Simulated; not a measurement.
# RuY, a composed functional: a self-consistent calculation at fixed positions

Program: an electronic-structure code (development build), plane waves with its own PAW datasets. The cell is a known structure type with other elements put in, then strained and with its atoms displaced. It was generated, and needn't be a real material.

## Input

Lengths are in Å, energies in eV and positions fractional. Keys for the starting density, mixing and convergence are left out.

```yaml
crystal:
  lattice:
    - [3.680858, -0.162963, -0.009962]
    - [-0.162963, 3.410299, 0.0501]
    - [-0.009962, 0.0501, 3.716506]
  atoms:
    - { symbol: Ru, position: [0.012403, 0.040818, 0.949654] }
    - { symbol: "Y", position: [0.476989, 0.498985, 0.526447] }
kpoints:
  mp_grid: { grid: [5, 5, 5], shift: [0.0, 0.5, 0.5] }
magnetization:
  spin_polarized: false
scf:
  occupations: { method: fermi_dirac }
  lower_state_search: "off"
hamiltonian:
  pseudopotentials: { kind: paw }
  xc: { exchange: slater, correlation: pbe }
basis:
  ecutwfc: 420
```

## Result

- Free energy: -9410.3623 eV per cell, -4705.1812 eV per atom (its zero depends on the PAW datasets)
- Energy extrapolated to zero smearing: -9410.3217 eV per cell
- Valence electrons: 27
- k-points at the start of the run: 63
- Spin: not polarised

Electrons near each atom are the smooth valence density's integral over a sphere (radii in Å: Ru 1.40, Y 1.40). The spheres may overlap, only waves up to 11 Å⁻¹ are summed, and the values aren't ionic charges.

| Atom | Electrons |
|---|---|
| Ru 1 | 14.85 |
| Y 2 | 8.93 |

Long-wave Fourier components of the smooth valence density, as its integral over the cell times exp(-iG·r), in electrons:

| h k l | d, Å | Re | Im |
|---|---|---|---|
| 0 0 1 | 3.715 | 4.42 | 4.68 |
| 1 0 0 | 3.669 | 4.88 | -1.83 |
| 0 1 0 | 3.399 | 4.35 | -2.77 |
| 1 -1 0 | 2.616 | 12.6 | 2.09 |
| 1 0 -1 | 2.615 | 11.8 | -1.88 |
| 1 0 1 | 2.606 | 12.4 | 1.87 |
| 0 1 1 | 2.543 | 12.3 | -0.18 |
| 0 1 -1 | 2.474 | 10.5 | -3.56 |
| 1 1 0 | 2.386 | 10.8 | -1.88 |
| 1 -1 -1 | 2.163 | 3.28 | -1.88 |
| 1 -1 1 | 2.115 | 2.35 | 3.07 |
| 1 1 1 | 2.024 | 2.93 | -0.07 |
| 1 1 -1 | 1.992 | 1.82 | -4.28 |
| 0 0 2 | 1.858 | 6.33 | 2.21 |

This state isn't known to be the ground state.
